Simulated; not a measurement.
# K4GeP2, r2SCAN: a self-consistent calculation at fixed positions

Program: an electronic-structure code (development build), plane waves with its own PAW datasets. The cell is a known structure type with other elements put in, at an estimated volume. It was generated, and needn't be a real material.

## Input

Lengths are in Å, energies in eV and positions fractional. Keys for the starting density, mixing and convergence are left out.

```yaml
crystal:
  lattice:
    - [2.837052, 4.913919, 0.0]
    - [-2.837052, 4.913919, 0.0]
    - [0.0, -3.275943, 8.997253]
  atoms:
    - { symbol: K, position: [0.3891, 0.3891, 0.1673] }
    - { symbol: K, position: [0.6109, 0.6109, 0.8327] }
    - { symbol: Ge, position: [0.0, 0.0, 0.0] }
    - { symbol: P, position: [0.0883, 0.0883, 0.2649] }
    - { symbol: P, position: [0.9117, 0.9117, 0.7351] }
    - { symbol: K, position: [0.208, 0.208, 0.624] }
    - { symbol: K, position: [0.792, 0.792, 0.376] }
kpoints:
  mp_grid: { grid: [4, 4, 2], shift: [0.0, 0.0, 0.0] }
magnetization:
  spin_polarized: false
scf:
  occupations: { method: fermi_dirac, width: 0.072 }
  lower_state_search: "off"
hamiltonian:
  pseudopotentials: { kind: paw }
  xc: r2scan
basis:
  ecutwfc: 500
```

## Result

- Free energy: -11992.6980 eV per cell, -1713.2426 eV per atom (its zero depends on the PAW datasets)
- Energy extrapolated to zero smearing: -11992.6344 eV per cell
- Valence electrons: 60
- k-points at the start of the run: 14
- Spin: not polarised

Electrons near each atom are the smooth valence density's integral over a sphere (radii in Å: K 1.40, Ge 1.40, P 1.39). The spheres may overlap, only waves up to 11 Å⁻¹ are summed, and the values aren't ionic charges.

| Atom | Electrons |
|---|---|
| K 1 | 7.83 |
| K 2 | 7.83 |
| Ge 3 | 12.81 |
| P 4 | 4.28 |
| P 5 | 4.28 |
| K 6 | 7.83 |
| K 7 | 7.83 |

Long-wave Fourier components of the smooth valence density, as its integral over the cell times exp(-iG·r), in electrons:

| h k l | d, Å | Re | Im |
|---|---|---|---|
| 0 0 1 | 8.997 | 8.94 | 0.00 |
| 0 1 0 | 4.835 | 11.0 | 0.00 |
| 1 0 0 | 4.835 | 11.0 | 0.00 |
| 1 1 -1 | 4.835 | 11.0 | 0.00 |
| 0 1 -1 | 4.617 | 5.57 | 0.00 |
| 1 0 -1 | 4.617 | 5.57 | 0.00 |
| 1 1 0 | 4.617 | 5.56 | 0.00 |
| 0 0 2 | 4.499 | -1.64 | 0.00 |
| 1 1 -2 | 3.972 | 1.96 | 0.00 |
| 0 1 1 | 3.972 | 1.97 | 0.00 |
| 1 0 1 | 3.972 | 1.97 | 0.00 |
| 0 1 -2 | 3.634 | 28.2 | 0.00 |
| 1 0 -2 | 3.634 | 28.2 | 0.00 |
| 1 1 1 | 3.634 | 28.2 | 0.00 |

This state isn't known to be the ground state.
